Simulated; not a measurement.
# Pd6P4Sm3, PBEsol: a self-consistent calculation at fixed positions

Program: an electronic-structure code (development build), plane waves with its own PAW datasets. The cell is a crystal's, with a point defect. It was generated, and needn't be a real material.

## Input

Lengths are in Å, energies in eV and positions fractional. Keys for the starting density, mixing and convergence are left out.

```yaml
crystal:
  lattice:
    - [-0.180787, 4.029276, -0.035749]
    - [8.016778, -2.361631, -0.111004]
    - [-1.644247, 2.155543, -7.956763]
  atoms:
    - { symbol: Pd, position: [0.000445, 0.711682, 0.679504] }
    - { symbol: Pd, position: [0.001976, 0.298338, 0.329562] }
    - { symbol: P, position: [0.162459, 0.342924, 0.970288] }
    - { symbol: P, position: [0.872137, 0.684456, 0.03219] }
    - { symbol: Pd, position: [0.370764, 0.592691, 0.866483] }
    - { symbol: Pd, position: [0.59125, 0.400786, 0.162523] }
    - { symbol: Sm, position: [0.185317, 0.660496, 0.320414] }
    - { symbol: Sm, position: [0.829974, 0.345007, 0.675186] }
    - { symbol: Pd, position: [0.500366, 0.510559, 0.492605] }
    - { symbol: Sm, position: [0.520473, 0.011947, 0.995214] }
    - { symbol: P, position: [0.341067, 0.09475, 0.400076] }
    - { symbol: P, position: [0.616014, 0.869137, 0.581469] }
    - { symbol: Pd, position: [0.795011, 0.938984, 0.278] }
kpoints:
  mp_grid: { grid: [5, 3, 3], shift: [0.5, 0.0, 0.5] }
magnetization:
  spin_polarized: false
scf:
  occupations: { method: fermi_dirac }
  lower_state_search: "off"
hamiltonian:
  pseudopotentials: { kind: paw }
  xc: pbesol
basis:
  ecutwfc: 420
```

## Result

- Free energy: -68829.7435 eV per cell, -5294.5957 eV per atom (its zero depends on the PAW datasets)
- Energy extrapolated to zero smearing: -68828.4914 eV per cell
- Valence electrons: 176
- k-points at the start of the run: 23
- Spin: not polarised

Electrons near each atom are the smooth valence density's integral over a sphere (radii in Å: Pd 1.40, P 1.39, Sm 1.40). The spheres may overlap, only waves up to 11 Å⁻¹ are summed, and the values aren't ionic charges.

| Atom | Electrons |
|---|---|
| Pd 1 | 17.37 |
| Pd 2 | 17.47 |
| P 3 | 4.58 |
| P 4 | 4.53 |
| Pd 5 | 17.57 |
| Pd 6 | 17.51 |
| Sm 7 | 13.84 |
| Sm 8 | 13.74 |
| Pd 9 | 17.43 |
| Sm 10 | 13.59 |
| P 11 | 4.36 |
| P 12 | 4.33 |
| Pd 13 | 17.44 |

Long-wave Fourier components of the smooth valence density, as its integral over the cell times exp(-iG·r), in electrons:

| h k l | d, Å | Re | Im |
|---|---|---|---|
| 0 0 1 | 7.962 | -12.2 | -19.0 |
| 0 1 0 | 7.783 | -36.9 | 7.42 |
| 0 1 -1 | 6.125 | 30.2 | 10.8 |
| 0 1 1 | 5.136 | -4.75 | -13.6 |
| 0 0 2 | 3.981 | -18.3 | 8.81 |
| 1 -1 1 | 3.912 | 5.05 | -12.2 |
| 0 2 0 | 3.892 | 9.80 | 9.07 |
| 0 1 -2 | 3.825 | 6.18 | -5.09 |
| 1 -1 0 | 3.796 | -7.13 | 13.3 |
| 0 2 -1 | 3.765 | -9.29 | 6.27 |
| 1 0 0 | 3.729 | -4.66 | 10.3 |
| 1 0 1 | 3.688 | -11.9 | -3.32 |
| 1 -2 1 | 3.329 | 28.5 | -10.5 |
| 0 1 2 | 3.317 | -2.67 | -1.08 |

This state isn't known to be the ground state.
